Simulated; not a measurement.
# Se4Na2Pd2, PBE: a self-consistent calculation at fixed positions

Program: an electronic-structure code (development build), plane waves with its own PAW datasets. The cell is a known structure type with other elements put in, then strained and with its atoms displaced. It was generated, and needn't be a real material.

## Input

Lengths are in Å, energies in eV and positions fractional. Keys for the starting density, mixing and convergence are left out.

```yaml
crystal:
  lattice:
    - [0.060155, -0.080601, 5.908171]
    - [6.736254, 0.073784, 0.069623]
    - [3.401976, 5.634268, -3.000098]
  atoms:
    - { symbol: Se, position: [0.867185, 0.061143, 0.243424] }
    - { symbol: Se, position: [0.650372, 0.908535, 0.786733] }
    - { symbol: Se, position: [0.143255, 0.322582, 0.77217] }
    - { symbol: Se, position: [0.364365, 0.67169, 0.227692] }
    - { symbol: Na, position: [0.26715, 0.716406, 0.565367] }
    - { symbol: Na, position: [0.719731, 0.288101, 0.435982] }
    - { symbol: Pd, position: [0.010403, 0.965608, 0.013903] }
    - { symbol: Pd, position: [0.494575, 0.997698, 0.993526] }
kpoints:
  mp_grid: { grid: [4, 3, 3], shift: [0.5, 0.5, 0.5] }
magnetization:
  spin_polarized: false
scf:
  occupations: { method: fermi_dirac, width: 0.1132 }
  lower_state_search: "off"
hamiltonian:
  pseudopotentials: { kind: paw }
  xc: pbe
basis:
  ecutwfc: 420
```

## Result

- Free energy: -38796.2298 eV per cell, -4849.5287 eV per atom (its zero depends on the PAW datasets)
- Energy extrapolated to zero smearing: -38796.1127 eV per cell
- Valence electrons: 118
- k-points at the start of the run: 18
- Spin: not polarised

Electrons near each atom are the smooth valence density's integral over a sphere (radii in Å: Se 1.40, Na 1.40, Pd 1.40). The spheres may overlap, only waves up to 11 Å⁻¹ are summed, and the values aren't ionic charges.

| Atom | Electrons |
|---|---|
| Se 1 | 15.11 |
| Se 2 | 15.25 |
| Se 3 | 15.10 |
| Se 4 | 15.25 |
| Na 5 | 8.42 |
| Na 6 | 8.36 |
| Pd 7 | 17.66 |
| Pd 8 | 17.55 |

Long-wave Fourier components of the smooth valence density, as its integral over the cell times exp(-iG·r), in electrons:

| h k l | d, Å | Re | Im |
|---|---|---|---|
| 0 1 1 | 5.818 | 42.2 | 3.32 |
| 0 1 0 | 5.701 | 39.6 | 5.77 |
| 0 0 1 | 5.554 | 24.3 | -1.04 |
| 1 0 -1 | 5.277 | -5.32 | -0.09 |
| 1 0 0 | 5.154 | -1.54 | -1.41 |
| 1 1 0 | 4.487 | 14.4 | 6.68 |
| 1 -1 -1 | 4.394 | 14.9 | 0.32 |
| 1 -1 -2 | 3.509 | -13.0 | -46.2 |
| 1 1 -1 | 3.501 | -15.7 | 47.5 |
| 1 1 1 | 3.479 | -14.5 | -44.6 |
| 1 -1 0 | 3.387 | -9.05 | 39.7 |
| 0 2 1 | 3.367 | 0.64 | 2.31 |
| 0 1 2 | 3.276 | 25.2 | 3.99 |
| 0 1 -1 | 3.214 | 23.0 | 5.34 |

This state isn't known to be the ground state.
